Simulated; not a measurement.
# Mn3ZnN, a composed functional: a self-consistent calculation at fixed positions

Program: an electronic-structure code (development build), plane waves with its own PAW datasets. The cell is strained, with displaced atoms. It was generated, and needn't be a real material.

## Input

Lengths are in Å, energies in eV and positions fractional. Keys for the starting density, mixing and convergence are left out.

```yaml
crystal:
  lattice:
    - [3.901897, -0.010258, 0.039702]
    - [-0.010258, 4.010794, 0.024975]
    - [0.039702, 0.024975, 3.902536]
  atoms:
    - { symbol: Mn, position: [0.979539, 0.515861, 0.465661], spin: 4.5 }
    - { symbol: Mn, position: [0.50946, 0.022807, 0.505611], spin: 4.5 }
    - { symbol: Mn, position: [0.499921, 0.520246, 0.985237], spin: 4.5 }
    - { symbol: Zn, position: [0.042079, 0.026183, 0.973787], spin: 0.0 }
    - { symbol: "N", position: [0.510355, 0.534851, 0.550893], spin: 0.0 }
kpoints:
  mp_grid: { grid: [5, 5, 5], shift: [0, 0, 0] }
magnetization:
  spin_polarized: true
scf:
  occupations: { method: fermi_dirac }
hamiltonian:
  pseudopotentials: { kind: paw }
  xc:
    exchange: pbe
    correlation: pbe
    exx: { coeff: 0.383, omega: 0.286 }
basis:
  ecutwfc: 420
```

## Result

- Free energy: -15396.5170 eV per cell, -3079.3034 eV per atom (its zero depends on the PAW datasets)
- Energy extrapolated to zero smearing: -15396.4963 eV per cell
- Valence electrons: 62
- k-points at the start of the run: 63
- Spin: collinear
- Total spin moment of the cell: about 3.5 μB

Electrons near each atom are the smooth valence density's integral over a sphere (radii in Å: Mn 1.40, Zn 1.40, N 1.02). The spheres may overlap, only waves up to 11 Å⁻¹ are summed, and the values aren't ionic charges. The spin moments are the program's own, from other spheres that don't overlap.

| Atom | Electrons | Spin moment, μB |
|---|---|---|
| Mn 1 | 14.77 | -3.47 |
| Mn 2 | 14.65 | 3.61 |
| Mn 3 | 15.15 | 3.08 |
| Zn 4 | 11.48 | -0.09 |
| N 5 | 5.37 | -0.06 |

Long-wave Fourier components of the smooth valence density, as its integral over the cell times exp(-iG·r), in electrons:

| h k l | d, Å | Re | Im |
|---|---|---|---|
| 0 1 0 | 4.011 | -6.28 | 0.28 |
| 0 0 1 | 3.902 | -5.87 | 1.84 |
| 1 0 0 | 3.901 | -6.56 | -0.03 |
| 0 1 1 | 2.814 | 1.09 | 1.56 |
| 1 -1 0 | 2.804 | 1.61 | -2.13 |
| 1 1 0 | 2.789 | 0.72 | -3.87 |
| 1 0 1 | 2.787 | 1.76 | -7.30 |
| 0 1 -1 | 2.779 | 0.80 | -2.11 |
| 1 0 -1 | 2.731 | 0.66 | -0.99 |
| 1 1 1 | 2.295 | 29.8 | -0.56 |
| 1 -1 1 | 2.283 | 28.9 | 6.83 |
| 1 -1 -1 | 2.271 | 29.8 | -1.64 |
| 1 1 -1 | 2.244 | 27.9 | -8.78 |
| 0 2 0 | 2.005 | 30.1 | -8.54 |

This state isn't known to be the ground state.
